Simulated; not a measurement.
# AuHg5Cu, PBE: a self-consistent calculation at fixed positions

Program: an electronic-structure code (development build), plane waves with its own PAW datasets. The cell is a known structure type with other elements put in, at an estimated volume. It was generated, and needn't be a real material.

## Input

Lengths are in Å, energies in eV and positions fractional. Keys for the starting density, mixing and convergence are left out.

```yaml
crystal:
  lattice:
    - [6.976072, 0.0, 0.0]
    - [0.040513, 6.274054, 0.0]
    - [-0.712225, -1.407891, 4.396765]
  atoms:
    - { symbol: Au, position: [0.0, 0.0, 0.0] }
    - { symbol: Hg, position: [0.1389, 0.2717, 0.8031] }
    - { symbol: Hg, position: [0.8611, 0.7283, 0.1969] }
    - { symbol: Hg, position: [0.5, 0.5, 0.5] }
    - { symbol: Hg, position: [0.686, 0.1416, 0.8871] }
    - { symbol: Hg, position: [0.314, 0.8584, 0.1129] }
    - { symbol: Cu, position: [0.5, 0.5, 0.0] }
kpoints:
  mp_grid: { grid: [3, 3, 4], shift: [0.0, 0.5, 0.0] }
magnetization:
  spin_polarized: false
scf:
  occupations: { method: fermi_dirac }
  lower_state_search: "off"
hamiltonian:
  pseudopotentials: { kind: paw }
  xc: pbe
basis:
  ecutwfc: 420
```

## Result

- Free energy: -88838.3009 eV per cell, -12691.1858 eV per atom (its zero depends on the PAW datasets)
- Energy extrapolated to zero smearing: -88838.2554 eV per cell
- Valence electrons: 138
- k-points at the start of the run: 19
- Spin: not polarised

Electrons near each atom are the smooth valence density's integral over a sphere (radii in Å: Au 1.40, Hg 1.40, Cu 1.40). The spheres may overlap, only waves up to 11 Å⁻¹ are summed, and the values aren't ionic charges.

| Atom | Electrons |
|---|---|
| Au 1 | 18.34 |
| Hg 2 | 18.62 |
| Hg 3 | 18.62 |
| Hg 4 | 18.68 |
| Hg 5 | 18.71 |
| Hg 6 | 18.71 |
| Cu 7 | 18.90 |

Long-wave Fourier components of the smooth valence density, as its integral over the cell times exp(-iG·r), in electrons:

| h k l | d, Å | Re | Im |
|---|---|---|---|
| 1 0 0 | 6.888 | -9.73 | 0.00 |
| 0 1 0 | 5.975 | -1.21 | 0.00 |
| 1 -1 0 | 4.611 | 38.9 | 0.00 |
| 1 1 0 | 4.423 | 35.5 | 0.00 |
| 0 0 1 | 4.397 | 50.1 | 0.00 |
| 0 1 -1 | 4.206 | -17.5 | 0.00 |
| 1 0 -1 | 4.004 | 6.86 | 0.00 |
| 1 1 -1 | 3.801 | 19.6 | 0.00 |
| 1 0 1 | 3.466 | 12.6 | 0.00 |
| 2 0 0 | 3.444 | 18.3 | 0.00 |
| 1 -1 1 | 3.410 | -23.6 | 0.00 |
| 0 1 1 | 3.117 | 58.5 | 0.00 |
| 2 -1 0 | 3.040 | 12.9 | 0.00 |
| 1 -1 -1 | 2.994 | 23.0 | 0.00 |

This state isn't known to be the ground state.
